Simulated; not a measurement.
# ScGa3, a composed functional with spin-orbit coupling: a self-consistent calculation at fixed positions

Program: an electronic-structure code (development build), plane waves with its own PAW datasets. The cell is a known structure type with other elements put in, then strained and with its atoms displaced. It was generated, and needn't be a real material.

## Input

Lengths are in Å, energies in eV and positions fractional. Keys for the starting density, mixing and convergence are left out.

```yaml
crystal:
  lattice:
    - [4.140314, 0.000695, 0.002747]
    - [0.000695, 4.13999, -0.00238]
    - [0.002747, -0.00238, 4.137916]
  atoms:
    - { symbol: Sc, position: [0.992143, 0.019879, 0.003663] }
    - { symbol: Ga, position: [0.025976, 0.501248, 0.487706] }
    - { symbol: Ga, position: [0.502843, 0.981696, 0.533628] }
    - { symbol: Ga, position: [0.489562, 0.494889, 0.002364] }
kpoints:
  mp_grid: { grid: [3, 3, 3], shift: [0, 0, 0] }
magnetization:
  noncollinear: true
  spin_orbit: true
scf:
  occupations: { method: fermi_dirac }
hamiltonian:
  pseudopotentials: { kind: paw_fr }
  xc:
    exchange: pbe
    correlation: pbe
    exx: [{ coeff: 0.224, omega: 0.636 }, { coeff: 0.056 }]
basis:
  ecutwfc: 420
```

## Result

The hybrid ran on the mesh above. Its free energy and density were then corrected to a 4×4×4 mesh, by adding the change that a PBE run showed between the two meshes.

- Free energy: -13486.3787 eV per cell, -3371.5947 eV per atom (its zero depends on the PAW datasets)
- Valence electrons: 50
- k-points at the start of the run: 14
- Spin: spinor wavefunctions, with every site's spin moment under 0.01 μB

Electrons near each atom are the smooth valence density's integral over a sphere (radii in Å: Sc 1.40, Ga 1.40). The spheres may overlap, only waves up to 11 Å⁻¹ are summed, and the values aren't ionic charges.

| Atom | Electrons |
|---|---|
| Sc 1 | 9.62 |
| Ga 2 | 12.02 |
| Ga 3 | 12.02 |
| Ga 4 | 12.04 |

Long-wave Fourier components of the smooth valence density, as its integral over the cell times exp(-iG·r), in electrons:

| h k l | d, Å | Re | Im |
|---|---|---|---|
| 1 0 0 | 4.140 | -2.70 | -1.81 |
| 0 1 0 | 4.140 | -2.71 | -0.06 |
| 0 0 1 | 4.138 | -2.31 | 1.06 |
| 1 0 1 | 2.929 | -3.05 | -1.56 |
| 0 1 -1 | 2.928 | -2.44 | -4.70 |
| 1 1 0 | 2.928 | -2.75 | 1.06 |
| 1 -1 0 | 2.927 | -2.77 | 3.95 |
| 0 1 1 | 2.925 | -2.91 | 0.42 |
| 1 0 -1 | 2.925 | -2.75 | 3.58 |
| 1 -1 1 | 2.392 | 28.1 | -2.38 |
| 1 1 1 | 2.390 | 28.5 | -1.48 |
| 1 1 -1 | 2.390 | 28.0 | 1.08 |
| 1 -1 -1 | 2.388 | 28.3 | 0.16 |
| 2 0 0 | 2.070 | 25.1 | -1.21 |

This state isn't known to be the ground state.
